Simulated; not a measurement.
# NbO6Ba2Ho, PBE: a self-consistent calculation at fixed positions

Program: an electronic-structure code (development build), plane waves with its own PAW datasets. The cell is a known structure type with other elements put in, then strained and with its atoms displaced. It was generated, and needn't be a real material.

## Input

Lengths are in Å, energies in eV and positions fractional. Keys for the starting density, mixing and convergence are left out.

```yaml
crystal:
  lattice:
    - [0.003719, 6.037789, 0.009636]
    - [6.060013, 0.003719, -0.001796]
    - [3.033139, 3.013925, -4.284389]
  atoms:
    - { symbol: Nb, position: [0.493059, 0.500108, 0.015858] }
    - { symbol: O, position: [0.276077, 0.223457, 0.005703] }
    - { symbol: O, position: [0.24395, 0.729176, 0.978637] }
    - { symbol: O, position: [0.687692, 0.757432, 0.004614] }
    - { symbol: O, position: [0.74752, 0.301333, 0.98916] }
    - { symbol: Ba, position: [0.754726, 0.243297, 0.519221] }
    - { symbol: Ba, position: [0.261012, 0.762253, 0.46376] }
    - { symbol: O, position: [0.28267, 0.270259, 0.437778] }
    - { symbol: O, position: [0.726433, 0.708822, 0.546315] }
    - { symbol: Ho, position: [0.019767, 0.011332, 0.007269] }
kpoints:
  mp_grid: { grid: [4, 4, 4], shift: [0.5, 0.0, 0.5] }
magnetization:
  spin_polarized: false
scf:
  occupations: { method: fermi_dirac }
  lower_state_search: "off"
hamiltonian:
  pseudopotentials: { kind: paw }
  xc: pbe
basis:
  ecutwfc: 420
```

## Result

- Free energy: -31186.8997 eV per cell, -3118.6900 eV per atom (its zero depends on the PAW datasets)
- Energy extrapolated to zero smearing: -31186.5034 eV per cell
- Valence electrons: 90
- k-points at the start of the run: 32
- Spin: not polarised

Electrons near each atom are the smooth valence density's integral over a sphere (radii in Å: Nb 1.40, O 0.95, Ba 1.40, Ho 1.40). The spheres may overlap, only waves up to 11 Å⁻¹ are summed, and the values aren't ionic charges.

| Atom | Electrons |
|---|---|
| Nb 1 | 12.34 |
| O 2 | 5.73 |
| O 3 | 5.68 |
| O 4 | 5.72 |
| O 5 | 5.69 |
| Ba 6 | 7.36 |
| Ba 7 | 7.37 |
| O 8 | 5.78 |
| O 9 | 5.67 |
| Ho 10 | 19.18 |

Long-wave Fourier components of the smooth valence density, as its integral over the cell times exp(-iG·r), in electrons:

| h k l | d, Å | Re | Im |
|---|---|---|---|
| 0 1 1 | 4.951 | 5.66 | -1.23 |
| 0 1 0 | 4.948 | 4.88 | -0.98 |
| 1 0 0 | 4.944 | 2.36 | -2.79 |
| 1 0 1 | 4.930 | 1.01 | -2.67 |
| 0 0 1 | 4.288 | 25.5 | -2.00 |
| 1 1 1 | 4.280 | 24.2 | -4.50 |
| 1 -1 0 | 4.275 | 24.2 | -1.89 |
| 1 1 0 | 3.032 | 18.5 | -5.35 |
| 1 -1 -1 | 3.031 | 18.2 | 2.07 |
| 0 2 1 | 3.030 | 19.0 | -1.51 |
| 1 1 2 | 3.026 | 17.5 | -5.69 |
| 1 -1 1 | 3.023 | 18.2 | -3.04 |
| 2 0 1 | 3.019 | 19.1 | -7.35 |
| 1 0 -1 | 2.587 | 9.24 | -2.51 |

This state isn't known to be the ground state.
